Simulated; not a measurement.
# PrMn2Si2, PBE +U with spin-orbit coupling: a self-consistent calculation at fixed positions

Program: an electronic-structure code (development build), plane waves with its own PAW datasets. The cell is strained, with displaced atoms. It was generated, and needn't be a real material.

## Input

Lengths are in Å, energies in eV and positions fractional. Keys for the starting density, mixing and convergence are left out.

```yaml
crystal:
  lattice:
    - [-0.047801, 3.863458, -0.084893]
    - [3.980596, -0.047801, 0.009897]
    - [1.953407, 2.019263, -5.289111]
  atoms:
    - { symbol: Pr, position: [0.000831, 0.000407, 0.000459], spin: 2, spin_axis: [0.32617, 0.33716, -0.88314] }
    - { symbol: Mn, position: [0.75687, 0.247065, 0.49694], spin: -4.5, spin_axis: [0.32617, 0.33716, -0.88314] }
    - { symbol: Mn, position: [0.243387, 0.746876, 0.494268], spin: 4.5, spin_axis: [0.32617, 0.33716, -0.88314] }
    - { symbol: Si, position: [0.378567, 0.379293, 0.243564] }
    - { symbol: Si, position: [0.613984, 0.622231, 0.764389] }
kpoints:
  mp_grid: { grid: [5, 5, 4], shift: [0.0, 0.0, 0.5] }
magnetization:
  noncollinear: true
  spin_orbit: true
scf:
  occupations: { method: fermi_dirac }
hamiltonian:
  pseudopotentials: { kind: paw_fr }
  xc: pbe
  hubbard:
    sites:
      - { species: Mn, l: d, u_eff: 3.82 }
      - { species: Pr, l: f, u_eff: 4.96 }
    projectors: all-electron-ortho-atomic
basis:
  ecutwfc: 420
```

## Result

- Free energy: -16007.7623 eV per cell, -3201.5525 eV per atom (its zero depends on the PAW datasets)
- Energy extrapolated to zero smearing: -16007.7343 eV per cell
- Valence electrons: 51
- k-points at the start of the run: 100
- Spin: spinor wavefunctions
- Total spin moment of the cell: about (-0.1, -0.2, -3.0) μB

Electrons near each atom are the smooth valence density's integral over a sphere (radii in Å: Pr 1.40, Mn 1.40, Si 1.40). The spheres may overlap, only waves up to 11 Å⁻¹ are summed, and the values aren't ionic charges. The spin moments are the program's own, under a smooth weight round each atom that overlaps its neighbours', so an atom can show some of a neighbour's spin and they needn't add up to the total.

| Atom | Electrons | Spin moment (x, y, z), μB |
|---|---|---|
| Pr 1 | 10.53 | -0.01, -0.07, 1.64 |
| Mn 2 | 14.70 | -2.22, -1.36, -2.25 |
| Mn 3 | 14.70 | 2.12, 1.23, -2.42 |
| Si 4 | 3.89 | -0.01, 0.00, 0.01 |
| Si 5 | 3.80 | 0.01, 0.01, 0.03 |

Eigenvalues of the Hubbard occupation matrices (spin and orbital together):

- Pr 1 4f: 0.00 0.01 0.01 0.01 0.01 0.01 0.01 0.01 0.01 0.01 0.01 0.02 0.99 0.99
- Mn 2 3d: 0.13 0.15 0.17 0.18 0.22 0.94 0.94 0.95 0.96 0.96
- Mn 3 3d: 0.13 0.15 0.17 0.19 0.21 0.94 0.94 0.95 0.96 0.96

Long-wave Fourier components of the smooth valence density, as its integral over the cell times exp(-iG·r), in electrons:

| h k l | d, Å | Re | Im |
|---|---|---|---|
| 0 0 1 | 5.248 | -16.2 | -0.76 |
| 0 1 0 | 3.726 | 4.68 | -0.01 |
| 0 1 1 | 3.716 | 4.84 | 0.06 |
| 1 0 1 | 3.674 | 3.47 | -0.08 |
| 1 0 0 | 3.573 | 5.50 | -0.10 |
| 1 -1 0 | 2.805 | -13.0 | 0.44 |
| 1 1 1 | 2.738 | -13.0 | -0.96 |
| 1 0 2 | 2.650 | 6.71 | -0.02 |
| 0 1 -1 | 2.633 | 5.35 | 0.01 |
| 0 0 2 | 2.624 | 21.9 | 1.11 |
| 0 1 2 | 2.622 | 5.09 | -0.12 |
| 1 0 -1 | 2.538 | 4.36 | 0.05 |
| 1 -1 1 | 2.510 | 22.4 | 0.11 |
| 1 1 2 | 2.455 | 21.9 | 1.27 |

This state isn't known to be the ground state. An open f shell has many self-consistent states, and a run often ends in a higher one.
